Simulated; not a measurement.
# Mg3Sb2, PBE: a self-consistent calculation at fixed positions

Program: an electronic-structure code (development build), plane waves with its own PAW datasets. The cell is a known structure type with other elements put in, at an estimated volume. It was generated, and needn't be a real material.

## Input

Lengths are in Å, energies in eV and positions fractional. Keys for the starting density, mixing and convergence are left out.

```yaml
crystal:
  lattice:
    - [2.220152, 3.845414, 0.0]
    - [-2.220152, 3.845414, 0.0]
    - [0.0, 0.0, 7.016597]
  atoms:
    - { symbol: Mg, position: [0.0, 0.0, 0.0] }
    - { symbol: Sb, position: [0.3333, 0.3333, 0.235] }
    - { symbol: Sb, position: [0.6666, 0.6667, 0.765] }
    - { symbol: Mg, position: [0.3333, 0.3333, 0.635] }
    - { symbol: Mg, position: [0.6666, 0.6667, 0.365] }
kpoints:
  mp_grid: { grid: [5, 5, 3], shift: [0.0, 0.0, 0.5] }
magnetization:
  spin_polarized: false
scf:
  occupations: { method: fermi_dirac, width: 0.0276 }
  lower_state_search: "off"
hamiltonian:
  pseudopotentials: { kind: paw }
  xc: pbe
basis:
  ecutwfc: 420
```

## Result

- Free energy: -18741.9671 eV per cell, -3748.3934 eV per atom (its zero depends on the PAW datasets)
- Energy extrapolated to zero smearing: -18741.9671 eV per cell
- Valence electrons: 60
- k-points at the start of the run: 24
- Spin: not polarised

Electrons near each atom are the smooth valence density's integral over a sphere (radii in Å: Mg 1.40, Sb 1.40). The spheres may overlap, only waves up to 11 Å⁻¹ are summed, and the values aren't ionic charges.

| Atom | Electrons |
|---|---|
| Mg 1 | 8.75 |
| Sb 2 | 13.37 |
| Sb 3 | 13.37 |
| Mg 4 | 9.08 |
| Mg 5 | 9.08 |

Long-wave Fourier components of the smooth valence density, as its integral over the cell times exp(-iG·r), in electrons:

| h k l | d, Å | Re | Im |
|---|---|---|---|
| 0 0 1 | 7.017 | -0.46 | 0.00 |
| 0 1 0 | 3.845 | -10.8 | 0.00 |
| 1 0 0 | 3.845 | -10.8 | -0.01 |
| 1 1 0 | 3.845 | -10.8 | -0.01 |
| 0 0 2 | 3.508 | -14.2 | 0.00 |
| 0 1 1 | 3.372 | 4.12 | 0.00 |
| 0 1 -1 | 3.372 | 18.7 | 0.00 |
| 1 0 1 | 3.372 | 4.12 | 0.00 |
| 1 0 -1 | 3.372 | 18.7 | 0.00 |
| 1 1 1 | 3.372 | 18.7 | 0.00 |
| 1 1 -1 | 3.372 | 4.12 | 0.00 |
| 0 1 2 | 2.592 | 1.16 | 0.00 |
| 0 1 -2 | 2.592 | 28.8 | 0.00 |
| 1 0 2 | 2.592 | 1.17 | 0.00 |

This state isn't known to be the ground state.
